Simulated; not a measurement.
# PC2H2, r2SCAN: a self-consistent calculation at fixed positions

Program: an electronic-structure code (development build), plane waves with its own PAW datasets. The system is an isolated atom, molecule or cluster in a periodic box.

## Input

Lengths are in Å, energies in eV and positions fractional. Keys for the starting density, mixing and convergence are left out.

```yaml
crystal:
  lattice:
    - [9.704193, 0.0, 0.0]
    - [0.0, 12.106958, 0.0]
    - [0.0, 0.0, 8.922583]
  atoms:
    - { symbol: P, position: [0.601204282, 0.62506039, 0.425644735], spin: -0.83 }
    - { symbol: C, position: [0.512717051, 0.497948858, 0.459083049] }
    - { symbol: C, position: [0.450068708, 0.408981455, 0.483168088] }
    - { symbol: H, position: [0.595370578, 0.666857983, 0.574355265] }
    - { symbol: H, position: [0.398795718, 0.333142017, 0.50578455] }
kpoints:
  mp_grid: { grid: [1, 1, 1], shift: [0.0, 0.0, 0.0] }
magnetization:
  spin_polarized: true
scf:
  occupations: { method: gaussian, width: 0.0108 }
  lower_state_search: "off"
hamiltonian:
  pseudopotentials: { kind: paw }
  xc: r2scan
basis:
  ecutwfc: 500
```

## Result

- Free energy: -1290.6432 eV per cell, -258.1286 eV per atom (its zero depends on the PAW datasets)
- Valence electrons: 15
- Spin: collinear
- Total spin moment of the cell: about -1.0 μB

Electrons near each atom are the smooth valence density's integral over a sphere (radii in Å: P 1.39, C 1.06, H 0.66). The spheres may overlap, only waves up to 11 Å⁻¹ are summed, and the values aren't ionic charges. The spin moments are the program's own, from other spheres that don't overlap.

| Atom | Electrons | Spin moment, μB |
|---|---|---|
| P 1 | 4.74 | -0.08 |
| C 2 | 4.32 | 0.05 |
| C 3 | 4.35 | -0.07 |
| H 4 | 0.74 | 0.01 |
| H 5 | 0.86 | 0.01 |

Long-wave Fourier components of the smooth valence density, as its integral over the cell times exp(-iG·r), in electrons:

| h k l | d, Å | Re | Im |
|---|---|---|---|
| 0 1 0 | 12.107 | -11.5 | 1.20 |
| 1 0 0 | 9.704 | -12.6 | 1.82 |
| 0 0 1 | 8.923 | -13.0 | -2.96 |
| 1 1 0 | 7.572 | 6.59 | -1.59 |
| 1 -1 0 | 7.572 | 13.0 | -0.60 |
| 0 1 1 | 7.183 | 10.9 | 1.80 |
| 0 1 -1 | 7.183 | 9.26 | -2.92 |
| 1 0 1 | 6.568 | 11.8 | 1.12 |
| 1 0 -1 | 6.568 | 10.2 | -3.63 |
| 0 2 0 | 6.053 | 4.21 | -0.56 |
| 1 1 1 | 5.773 | -7.04 | -0.54 |
| 1 1 -1 | 5.773 | -4.87 | 2.14 |
| 1 -1 1 | 5.773 | -11.4 | -1.87 |
| 1 -1 -1 | 5.773 | -11.3 | 3.22 |

This state isn't known to be the ground state.
